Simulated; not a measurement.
# Ge2Br10, a composed functional: a self-consistent calculation at fixed positions

Program: an electronic-structure code (development build), plane waves with its own PAW datasets. The cell is disordered. It was generated, and needn't be a real material.

## Input

Lengths are in Å, energies in eV and positions fractional. Keys for the starting density, mixing and convergence are left out.

```yaml
crystal:
  lattice:
    - [6.435846, -0.152795, -0.492493]
    - [1.120887, 6.303144, -1.187079]
    - [0.047675, 0.705558, 9.890962]
  atoms:
    - { symbol: Ge, position: [0.257947, 0.243776, 0.744247] }
    - { symbol: Ge, position: [0.932717, 0.245541, 0.232929] }
    - { symbol: Br, position: [0.52979, 0.353005, 0.022247] }
    - { symbol: Br, position: [0.084347, 0.779922, 0.881184] }
    - { symbol: Br, position: [0.770209, 0.176721, 0.749] }
    - { symbol: Br, position: [0.430904, 0.116512, 0.277257] }
    - { symbol: Br, position: [0.766126, 0.713618, 0.186056] }
    - { symbol: Br, position: [0.571999, 0.858239, 0.905811] }
    - { symbol: Br, position: [0.891092, 0.512155, 0.565583] }
    - { symbol: Br, position: [0.297179, 0.633621, 0.29489] }
    - { symbol: Br, position: [0.389673, 0.659862, 0.621276] }
    - { symbol: Br, position: [0.913474, 0.953455, 0.463377] }
kpoints:
  mp_grid: { grid: [3, 3, 2], shift: [0.0, 0.0, 0.5] }
magnetization:
  spin_polarized: false
scf:
  occupations: { method: methfessel_paxton, width: 0.0171 }
  lower_state_search: "off"
hamiltonian:
  pseudopotentials: { kind: paw }
  xc:
    exchange: { pbe: { weight: 1.0, kappa: 1.24, mu: 0.185 } }
    correlation: pbesol
total_charge: -2
basis:
  ecutwfc: 420
```

## Result

- Free energy: -36309.8876 eV per cell, -3025.8240 eV per atom (its zero depends on the PAW datasets)
- Energy extrapolated to zero smearing: -36309.8874 eV per cell
- Valence electrons: 100
- k-points at the start of the run: 9
- Spin: not polarised

Electrons near each atom are the smooth valence density's integral over a sphere (radii in Å: Ge 1.40, Br 1.40). The spheres may overlap, only waves up to 11 Å⁻¹ are summed, and the values aren't ionic charges.

| Atom | Electrons |
|---|---|
| Ge 1 | 12.12 |
| Ge 2 | 12.14 |
| Br 3 | 5.96 |
| Br 4 | 5.95 |
| Br 5 | 5.95 |
| Br 6 | 5.96 |
| Br 7 | 5.95 |
| Br 8 | 5.89 |
| Br 9 | 5.94 |
| Br 10 | 5.92 |
| Br 11 | 5.92 |
| Br 12 | 5.93 |

Long-wave Fourier components of the smooth valence density, as its integral over the cell times exp(-iG·r), in electrons:

| h k l | d, Å | Re | Im |
|---|---|---|---|
| 0 0 1 | 9.838 | 0.10 | 0.65 |
| 0 1 0 | 6.391 | 0.33 | -11.1 |
| 1 0 0 | 6.361 | 4.12 | -0.17 |
| 0 1 -1 | 5.628 | 1.73 | -2.10 |
| 1 0 -1 | 5.483 | -20.0 | 8.31 |
| 1 0 1 | 5.210 | 3.04 | -3.53 |
| 0 1 1 | 5.126 | 2.59 | -0.42 |
| 0 0 2 | 4.919 | -25.1 | -0.72 |
| 1 1 0 | 4.907 | -0.40 | -1.23 |
| 1 1 -1 | 4.620 | 5.07 | 9.01 |
| 1 -1 0 | 4.194 | 3.04 | 8.32 |
| 1 1 1 | 4.192 | -8.72 | -4.99 |
| 0 1 -2 | 4.106 | 2.51 | 10.6 |
| 1 0 -2 | 4.001 | -10.1 | 9.99 |

This state isn't known to be the ground state.
